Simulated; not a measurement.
# Cs2F6Sb, PBE: a self-consistent calculation at fixed positions

Program: an electronic-structure code (development build), plane waves with its own PAW datasets. The cell is a known structure type with other elements put in, then strained and with its atoms displaced. It was generated, and needn't be a real material.

## Input

Lengths are in Å, energies in eV and positions fractional. Keys for the starting density, mixing and convergence are left out.

```yaml
crystal:
  lattice:
    - [5.894201, -0.019719, -0.023532]
    - [-2.964178, 5.056581, 0.003306]
    - [-0.019367, -0.00804, 4.815635]
  atoms:
    - { symbol: Cs, position: [0.336464, 0.668522, 0.688066] }
    - { symbol: Cs, position: [0.68056, 0.337325, 0.288877] }
    - { symbol: F, position: [0.140858, 0.857908, 0.221092] }
    - { symbol: F, position: [0.126006, 0.278807, 0.220663] }
    - { symbol: F, position: [0.726838, 0.857181, 0.21953] }
    - { symbol: F, position: [0.875722, 0.138152, 0.778929] }
    - { symbol: F, position: [0.290024, 0.158155, 0.792236] }
    - { symbol: F, position: [0.848318, 0.708513, 0.8048] }
    - { symbol: Sb, position: [0.99195, 0.014698, 0.994441] }
kpoints:
  mp_grid: { grid: [4, 4, 4], shift: [0.5, 0.5, 0.0] }
magnetization:
  spin_polarized: false
scf:
  occupations: { method: cold, width: 0.2744 }
  lower_state_search: "off"
hamiltonian:
  pseudopotentials: { kind: paw }
  xc: pbe
basis:
  ecutwfc: 420
```

## Result

- Free energy: -22673.4199 eV per cell, -2519.2689 eV per atom (its zero depends on the PAW datasets)
- Energy extrapolated to zero smearing: -22673.4113 eV per cell
- Valence electrons: 75
- k-points at the start of the run: 32
- Spin: not polarised

Electrons near each atom are the smooth valence density's integral over a sphere (radii in Å: Cs 1.40, F 0.96, Sb 1.40). The spheres may overlap, only waves up to 11 Å⁻¹ are summed, and the values aren't ionic charges.

| Atom | Electrons |
|---|---|
| Cs 1 | 6.75 |
| Cs 2 | 6.75 |
| F 3 | 6.80 |
| F 4 | 6.92 |
| F 5 | 6.90 |
| F 6 | 7.04 |
| F 7 | 6.85 |
| F 8 | 6.86 |
| Sb 9 | 16.93 |

Long-wave Fourier components of the smooth valence density, as its integral over the cell times exp(-iG·r), in electrons:

| h k l | d, Å | Re | Im |
|---|---|---|---|
| 1 -1 0 | 5.105 | 20.3 | 2.17 |
| 1 0 0 | 5.075 | 20.7 | 1.19 |
| 0 1 0 | 5.047 | 18.7 | -1.29 |
| 0 0 1 | 4.816 | 16.6 | -0.27 |
| 1 -1 -1 | 3.512 | 14.7 | -1.61 |
| 1 0 -1 | 3.508 | 13.1 | 2.24 |
| 1 -1 1 | 3.494 | 13.8 | 1.47 |
| 0 1 -1 | 3.490 | 12.3 | -0.64 |
| 1 0 1 | 3.478 | 14.1 | 0.34 |
| 0 1 1 | 3.478 | 13.8 | -1.19 |
| 2 -1 0 | 2.947 | 6.78 | 4.03 |
| 1 -2 0 | 2.930 | 5.74 | 3.05 |
| 1 1 0 | 2.913 | 5.63 | -1.35 |
| 2 -2 0 | 2.552 | -7.29 | 3.33 |

This state isn't known to be the ground state.
